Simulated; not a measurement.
# Hf2Re, PBE: a self-consistent calculation at fixed positions

Program: an electronic-structure code (development build), plane waves with its own PAW datasets. The cell is a known structure type with other elements put in, then strained and with its atoms displaced. It was generated, and needn't be a real material.

## Input

Lengths are in Å, energies in eV and positions fractional. Keys for the starting density, mixing and convergence are left out.

```yaml
crystal:
  lattice:
    - [0.006301, 3.203299, -0.005009]
    - [3.250606, 0.006301, 0.014443]
    - [1.602513, 1.613796, -5.778375]
  atoms:
    - { symbol: Hf, position: [0.345546, 0.320199, 0.333528] }
    - { symbol: Hf, position: [0.635763, 0.667665, 0.698945] }
    - { symbol: Re, position: [0.011051, 0.005715, 0.011793] }
kpoints:
  mp_grid: { grid: [6, 6, 3], shift: [0.0, 0.0, 0.0] }
magnetization:
  spin_polarized: false
scf:
  occupations: { method: fermi_dirac }
  lower_state_search: "off"
hamiltonian:
  pseudopotentials: { kind: paw }
  xc: pbe
basis:
  ecutwfc: 420
```

## Result

- Free energy: -42310.7862 eV per cell, -14103.5954 eV per atom (its zero depends on the PAW datasets)
- Energy extrapolated to zero smearing: -42310.7083 eV per cell
- Valence electrons: 67
- k-points at the start of the run: 56
- Spin: not polarised

Electrons near each atom are the smooth valence density's integral over a sphere (radii in Å: Hf 1.40, Re 1.40). The spheres may overlap, only waves up to 11 Å⁻¹ are summed, and the values aren't ionic charges.

| Atom | Electrons |
|---|---|
| Hf 1 | 24.06 |
| Hf 2 | 24.09 |
| Re 3 | 13.55 |

Long-wave Fourier components of the smooth valence density, as its integral over the cell times exp(-iG·r), in electrons:

| h k l | d, Å | Re | Im |
|---|---|---|---|
| 0 0 1 | 5.783 | -6.13 | 0.99 |
| 0 1 0 | 3.137 | -7.86 | -0.94 |
| 0 1 1 | 3.122 | -13.5 | 0.46 |
| 1 0 1 | 3.090 | -8.23 | -0.52 |
| 1 0 0 | 3.085 | -13.2 | -1.88 |
| 0 0 2 | 2.891 | -14.3 | 3.41 |
| 0 1 -1 | 2.496 | 36.4 | 4.46 |
| 0 1 2 | 2.474 | 35.0 | -5.98 |
| 1 0 2 | 2.468 | 35.8 | -5.71 |
| 1 0 -1 | 2.460 | 35.0 | 4.67 |
| 1 1 1 | 2.286 | 33.6 | -1.17 |
| 1 -1 0 | 2.277 | 33.0 | 0.37 |
| 1 1 0 | 2.129 | -5.81 | -1.58 |
| 1 -1 1 | 2.125 | -9.64 | 0.66 |

This state isn't known to be the ground state.
